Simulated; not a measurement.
# Sr2Ga2As2S8, r2SCAN: a self-consistent calculation at fixed positions

Program: an electronic-structure code (development build), plane waves with its own PAW datasets. The cell is a known structure type with other elements put in, then strained and with its atoms displaced. It was generated, and needn't be a real material.

## Input

Lengths are in Å, energies in eV and positions fractional. Keys for the starting density, mixing and convergence are left out.

```yaml
crystal:
  lattice:
    - [-9.864185, -0.290342, 0.229981]
    - [-0.222429, -4.678195, 3.002208]
    - [0.066854, 4.900833, 3.330122]
  atoms:
    - { symbol: Sr, position: [0.760849, 0.741011, 0.445506] }
    - { symbol: Sr, position: [0.277913, 0.429002, 0.798174] }
    - { symbol: Ga, position: [0.476717, 0.009617, 0.022069] }
    - { symbol: Ga, position: [0.994718, 0.993843, 0.034847] }
    - { symbol: As, position: [0.227275, 0.783967, 0.340525] }
    - { symbol: As, position: [0.759005, 0.374791, 0.781518] }
    - { symbol: S, position: [0.424897, 0.657792, 0.228223] }
    - { symbol: S, position: [0.577637, 0.181407, 0.617514] }
    - { symbol: S, position: [0.074001, 0.594945, 0.230235] }
    - { symbol: S, position: [0.947371, 0.156793, 0.569045] }
    - { symbol: S, position: [0.237608, 0.849745, 0.732331] }
    - { symbol: S, position: [0.741937, 0.753829, 0.874257] }
    - { symbol: S, position: [0.770771, 0.267723, 0.121604] }
    - { symbol: S, position: [0.239491, 0.131497, 0.305417] }
kpoints:
  mp_grid: { grid: [2, 4, 4], shift: [0.0, 0.0, 0.0] }
magnetization:
  spin_polarized: false
scf:
  occupations: { method: methfessel_paxton, width: 0.0239 }
  lower_state_search: "off"
hamiltonian:
  pseudopotentials: { kind: paw }
  xc: r2scan
basis:
  ecutwfc: 500
```

## Result

- Free energy: -31670.9030 eV per cell, -2262.2074 eV per atom (its zero depends on the PAW datasets)
- Energy extrapolated to zero smearing: -31670.9030 eV per cell
- Valence electrons: 124
- k-points at the start of the run: 20
- Spin: not polarised

Electrons near each atom are the smooth valence density's integral over a sphere (radii in Å: Sr 1.40, Ga 1.40, As 1.40, S 1.32). The spheres may overlap, only waves up to 11 Å⁻¹ are summed, and the values aren't ionic charges.

| Atom | Electrons |
|---|---|
| Sr 1 | 8.23 |
| Sr 2 | 8.17 |
| Ga 3 | 11.66 |
| Ga 4 | 11.74 |
| As 5 | 15.52 |
| As 6 | 14.83 |
| S 7 | 5.56 |
| S 8 | 5.42 |
| S 9 | 5.84 |
| S 10 | 5.33 |
| S 11 | 5.53 |
| S 12 | 5.78 |
| S 13 | 5.47 |
| S 14 | 5.63 |

Long-wave Fourier components of the smooth valence density, as its integral over the cell times exp(-iG·r), in electrons:

| h k l | d, Å | Re | Im |
|---|---|---|---|
| 1 0 0 | 9.841 | 3.59 | -1.82 |
| 0 0 1 | 5.449 | 11.1 | -1.43 |
| 0 1 0 | 5.102 | 12.7 | 5.94 |
| 2 0 0 | 4.921 | -22.6 | 3.70 |
| 1 0 1 | 4.785 | -22.0 | -0.22 |
| 0 1 -1 | 4.774 | -10.5 | 3.85 |
| 1 0 -1 | 4.750 | 16.9 | 8.34 |
| 1 1 0 | 4.674 | 17.8 | -6.67 |
| 1 1 -1 | 4.404 | -2.22 | 2.34 |
| 1 -1 0 | 4.398 | -15.6 | -9.81 |
| 1 -1 1 | 4.194 | 1.79 | 3.47 |
| 2 1 0 | 3.681 | 29.4 | -7.65 |
| 2 0 1 | 3.668 | 17.0 | -4.29 |
| 2 0 -1 | 3.637 | 22.6 | 16.5 |

This state isn't known to be the ground state.
